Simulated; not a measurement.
# Ta2Se6Pd2, r2SCAN +U: a self-consistent calculation at fixed positions

Program: an electronic-structure code (development build), plane waves with its own PAW datasets. The cell is a known structure type with other elements put in, at an estimated volume. It was generated, and needn't be a real material.

## Input

Lengths are in Å, energies in eV and positions fractional. Keys for the starting density, mixing and convergence are left out.

```yaml
crystal:
  lattice:
    - [3.43509792, 0.0, 0.0]
    - [1.71754896, -7.15452923, 0.0]
    - [0.0, 0.0, -7.88540998]
  atoms:
    - { symbol: Ta, position: [0.2621, 0.4758, 0.75] }
    - { symbol: Ta, position: [0.7379, 0.5242, 0.25] }
    - { symbol: Se, position: [0.893, 0.214, 0.75] }
    - { symbol: Se, position: [0.107, 0.786, 0.25] }
    - { symbol: Pd, position: [0.0, 0.0, 0.5] }
    - { symbol: Pd, position: [0.0, 0.0, 0.0] }
    - { symbol: Se, position: [0.672, 0.656, 0.575] }
    - { symbol: Se, position: [0.328, 0.344, 0.075] }
    - { symbol: Se, position: [0.328, 0.344, 0.425] }
    - { symbol: Se, position: [0.672, 0.656, 0.925] }
kpoints:
  mp_grid: { grid: [5, 3, 3], shift: [0.5, 0.0, 0.0] }
magnetization:
  spin_polarized: false
scf:
  occupations: { method: fermi_dirac, width: 0.0263 }
  lower_state_search: "off"
hamiltonian:
  pseudopotentials: { kind: paw }
  xc: r2scan
  hubbard:
    projectors: all-electron-ortho-atomic
    sites: [{ species: Pd, l: d, u_eff: 3.43 }]
basis:
  ecutwfc: 500
```

## Result

- Free energy: -66731.3020 eV per cell, -6673.1302 eV per atom (its zero depends on the PAW datasets)
- Energy extrapolated to zero smearing: -66731.2921 eV per cell
- Valence electrons: 158
- k-points at the start of the run: 16
- Spin: not polarised

Electrons near each atom are the smooth valence density's integral over a sphere (radii in Å: Ta 1.40, Se 1.40, Pd 1.40). The spheres may overlap, only waves up to 11 Å⁻¹ are summed, and the values aren't ionic charges.

| Atom | Electrons |
|---|---|
| Ta 1 | 11.44 |
| Ta 2 | 11.44 |
| Se 3 | 15.31 |
| Se 4 | 15.31 |
| Pd 5 | 17.24 |
| Pd 6 | 17.24 |
| Se 7 | 15.26 |
| Se 8 | 15.26 |
| Se 9 | 15.26 |
| Se 10 | 15.26 |

Eigenvalues of the Hubbard occupation matrices (for one spin):

- Pd 5 4d: 0.80 0.98 0.98 0.99 0.99
- Pd 6 4d: 0.80 0.98 0.98 0.99 0.99

Long-wave Fourier components of the smooth valence density, as its integral over the cell times exp(-iG·r), in electrons:

| h k l | d, Å | Re | Im |
|---|---|---|---|
| 0 1 0 | 7.154 | -15.3 | 0.00 |
| 0 1 1 | 5.299 | 9.16 | 0.00 |
| 0 1 -1 | 5.299 | -9.16 | 0.00 |
| 0 0 2 | 3.943 | 15.2 | 0.00 |
| 0 2 0 | 3.577 | 1.54 | 0.00 |
| 0 1 2 | 3.453 | 20.1 | 0.00 |
| 0 1 -2 | 3.453 | 20.1 | 0.00 |
| 1 0 0 | 3.340 | 20.4 | 0.00 |
| 1 1 0 | 3.340 | 20.4 | 0.00 |
| 0 2 1 | 3.258 | 24.8 | 0.00 |
| 0 2 -1 | 3.258 | -24.8 | 0.00 |
| 1 0 1 | 3.076 | -18.1 | 0.00 |
| 1 0 -1 | 3.076 | 18.1 | 0.00 |
| 1 1 1 | 3.076 | 18.1 | 0.00 |

This state isn't known to be the ground state.
